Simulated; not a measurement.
# Na2N4P2, PBE: a self-consistent calculation at fixed positions

Program: an electronic-structure code (development build), plane waves with its own PAW datasets. The cell is a crystal's, with a point defect. It was generated, and needn't be a real material.

## Input

Lengths are in Å, energies in eV and positions fractional. Keys for the starting density, mixing and convergence are left out.

```yaml
crystal:
  lattice:
    - [-2.572332, 2.574982, 3.626204]
    - [2.544633, -2.535439, 3.578278]
    - [2.579592, 2.542699, -3.59802]
  atoms:
    - { symbol: Na, position: [0.463075, 0.500324, 0.979046] }
    - { symbol: Na, position: [0.253757, 0.768049, 0.490868] }
    - { symbol: "N", position: [0.369445, 0.214422, 0.35944] }
    - { symbol: "N", position: [0.747735, 0.135686, 0.148378] }
    - { symbol: P, position: [0.86333, 0.989139, 0.571775] }
    - { symbol: "N", position: [0.998495, 0.608132, 0.857978] }
    - { symbol: "N", position: [0.962026, 0.012327, 0.964532] }
    - { symbol: P, position: [0.739576, 0.25976, 0.488615] }
kpoints:
  mp_grid: { grid: [4, 4, 5], shift: [0.0, 0.0, 0.5] }
magnetization:
  spin_polarized: false
scf:
  occupations: { method: fermi_dirac, width: 0.0702 }
  lower_state_search: "off"
hamiltonian:
  pseudopotentials: { kind: paw }
  xc: pbe
basis:
  ecutwfc: 420
```

## Result

- Free energy: -6010.6860 eV per cell, -751.3357 eV per atom (its zero depends on the PAW datasets)
- Energy extrapolated to zero smearing: -6010.6846 eV per cell
- Valence electrons: 48
- k-points at the start of the run: 42
- Spin: not polarised

Electrons near each atom are the smooth valence density's integral over a sphere (radii in Å: Na 1.40, N 1.02, P 1.39). The spheres may overlap, only waves up to 11 Å⁻¹ are summed, and the values aren't ionic charges.

| Atom | Electrons |
|---|---|
| Na 1 | 8.53 |
| Na 2 | 8.46 |
| N 3 | 4.90 |
| N 4 | 5.05 |
| P 5 | 5.97 |
| N 6 | 4.90 |
| N 7 | 4.70 |
| P 8 | 8.25 |

Long-wave Fourier components of the smooth valence density, as the integral over the cell of the density times exp(-iG·r), in electrons:

| h k l | d, Å | Re | Im |
|---|---|---|---|
| 1 0 0 | 4.194 | -0.69 | -2.08 |
| 1 0 -1 | 4.191 | -0.40 | -0.01 |
| 0 1 0 | 4.160 | 0.45 | 0.00 |
| 0 1 -1 | 4.150 | -0.69 | 1.59 |
| 0 0 1 | 3.626 | 0.98 | -0.83 |
| 1 -1 0 | 3.616 | -1.18 | 0.50 |
| 1 1 -1 | 3.602 | 0.97 | 3.39 |
| 2 0 -1 | 2.569 | 14.6 | -5.77 |
| 1 -1 -1 | 2.562 | 10.8 | 2.57 |
| 1 -1 1 | 2.559 | 11.3 | 4.52 |
| 1 1 0 | 2.558 | 14.0 | 7.40 |
| 1 1 -2 | 2.553 | 17.2 | 4.32 |
| 0 2 -1 | 2.535 | 17.3 | -9.90 |
| 2 -1 -1 | 2.188 | -3.17 | -10.5 |

This state isn't known to be the ground state.
